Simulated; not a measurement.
# Ni3Ti, a composed functional: a self-consistent calculation at fixed positions

Program: an electronic-structure code (development build), plane waves with its own PAW datasets. The cell is a known structure type with other elements put in, then strained and with its atoms displaced. It was generated, and needn't be a real material.

## Input

Lengths are in Å, energies in eV and positions fractional. Keys for the starting density, mixing and convergence are left out.

```yaml
crystal:
  lattice:
    - [3.674537, -0.000481, -0.019173]
    - [-0.000481, 3.693221, -0.011231]
    - [-0.019173, -0.011231, 3.605098]
  atoms:
    - { symbol: Ni, position: [0.069736, 0.44221, 0.494288] }
    - { symbol: Ni, position: [0.54295, 0.033671, 0.46966] }
    - { symbol: Ni, position: [0.503796, 0.510501, 0.990243] }
    - { symbol: Ti, position: [0.033265, 0.971497, 0.962831] }
kpoints:
  mp_grid: { grid: [5, 5, 5], shift: [0.5, 0.5, 0.0] }
magnetization:
  spin_polarized: false
scf:
  occupations: { method: fermi_dirac }
  lower_state_search: "off"
hamiltonian:
  pseudopotentials: { kind: paw }
  xc:
    exchange: { pbe: { weight: 1.0, kappa: 1.071, mu: 0.2287 } }
    correlation: lda
basis:
  ecutwfc: 420
```

## Result

- Free energy: -20158.2907 eV per cell, -5039.5727 eV per atom (its zero depends on the PAW datasets)
- Energy extrapolated to zero smearing: -20158.2615 eV per cell
- Valence electrons: 66
- k-points at the start of the run: 63
- Spin: not polarised

Electrons near each atom are the smooth valence density's integral over a sphere (radii in Å: Ni 1.38, Ti 1.40). The spheres may overlap, only waves up to 11 Å⁻¹ are summed, and the values aren't ionic charges.

| Atom | Electrons |
|---|---|
| Ni 1 | 17.93 |
| Ni 2 | 17.91 |
| Ni 3 | 17.88 |
| Ti 4 | 11.20 |

Long-wave Fourier components of the smooth valence density, as its integral over the cell times exp(-iG·r), in electrons:

| h k l | d, Å | Re | Im |
|---|---|---|---|
| 0 1 0 | 3.693 | -5.89 | -5.93 |
| 1 0 0 | 3.674 | -7.48 | -3.75 |
| 0 0 1 | 3.605 | -6.42 | -0.48 |
| 1 -1 0 | 2.605 | -2.81 | 7.97 |
| 1 1 0 | 2.604 | -4.77 | 5.45 |
| 0 1 -1 | 2.588 | -5.77 | 10.3 |
| 1 0 -1 | 2.587 | -6.70 | -1.57 |
| 0 1 1 | 2.572 | -7.71 | 7.78 |
| 1 0 1 | 2.560 | -5.21 | 3.59 |
| 1 1 -1 | 2.123 | 35.4 | -11.1 |
| 1 -1 -1 | 2.115 | 33.1 | -14.0 |
| 1 -1 1 | 2.108 | 34.6 | -5.79 |
| 1 1 1 | 2.099 | 37.2 | -2.81 |
| 0 2 0 | 1.847 | 29.9 | 2.70 |

This state isn't known to be the ground state.
